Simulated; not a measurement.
# Fe2F4, LDA +U: a self-consistent calculation at fixed positions

Program: an electronic-structure code (development build), plane waves with its own PAW datasets. The cell is a known structure type with other elements put in, at an estimated volume. It was generated, and needn't be a real material.

## Input

Lengths are in Å, energies in eV and positions fractional. Keys for the starting density, mixing and convergence are left out.

```yaml
crystal:
  lattice:
    - [4.87419009, 0.0, 0.0]
    - [0.0, 4.87419009, 0.0]
    - [0.0, 0.0, 3.20405703]
  atoms:
    - { symbol: Fe, position: [0.0, 0.0, 0.0], spin: 4.0 }
    - { symbol: Fe, position: [0.5, 0.5, 0.5], spin: -4.0 }
    - { symbol: F, position: [0.304, 0.304, 0.0] }
    - { symbol: F, position: [0.696, 0.696, 0.0] }
    - { symbol: F, position: [0.804, 0.196, 0.5] }
    - { symbol: F, position: [0.196, 0.804, 0.5] }
kpoints:
  mp_grid: { grid: [4, 4, 6], shift: [0.0, 0.0, 0.0] }
magnetization:
  spin_polarized: true
scf:
  occupations: { method: fermi_dirac }
hamiltonian:
  pseudopotentials: { kind: paw }
  xc: lda
  hubbard:
    projectors: all-electron-ortho-atomic
    sites: [{ species: Fe, l: d, u_eff: 1.59 }]
basis:
  ecutwfc: 420
```

## Result

- Free energy: -12013.1737 eV per cell, -2002.1956 eV per atom (its zero depends on the PAW datasets)
- Energy extrapolated to zero smearing: -12013.1704 eV per cell
- Valence electrons: 60
- k-points at the start of the run: 28
- Spin: collinear
- Total spin moment of the cell: about 0.0 μB

Electrons near each atom are the smooth valence density's integral over a sphere (radii in Å: Fe 1.40, F 0.96). The spheres may overlap, only waves up to 11 Å⁻¹ are summed, and the values aren't ionic charges. The spin moments are the program's own, from other spheres that don't overlap.

| Atom | Electrons | Spin moment, μB |
|---|---|---|
| Fe 1 | 15.29 | 3.41 |
| Fe 2 | 15.29 | -3.41 |
| F 3 | 6.69 | -0.02 |
| F 4 | 6.69 | -0.02 |
| F 5 | 6.69 | 0.02 |
| F 6 | 6.69 | 0.02 |

Long-wave Fourier components of the smooth valence density, as its integral over the cell times exp(-iG·r), in electrons:

| h k l | d, Å | Re | Im |
|---|---|---|---|
| 1 1 0 | 3.447 | 26.7 | 0.00 |
| 1 -1 0 | 3.447 | 26.7 | 0.00 |
| 0 1 1 | 2.677 | 14.3 | 0.00 |
| 0 1 -1 | 2.677 | 14.3 | 0.00 |
| 1 0 1 | 2.677 | 14.3 | 0.00 |
| 1 0 -1 | 2.677 | 14.3 | 0.00 |
| 0 2 0 | 2.437 | 5.14 | 0.00 |
| 2 0 0 | 2.437 | 5.14 | 0.00 |
| 1 1 1 | 2.347 | -16.3 | 0.00 |
| 1 1 -1 | 2.347 | -16.3 | 0.00 |
| 1 -1 1 | 2.347 | 16.3 | 0.00 |
| 1 -1 -1 | 2.347 | 16.3 | 0.00 |
| 1 2 0 | 2.180 | 10.5 | 0.00 |
| 1 -2 0 | 2.180 | -10.5 | 0.00 |

This state isn't known to be the ground state.
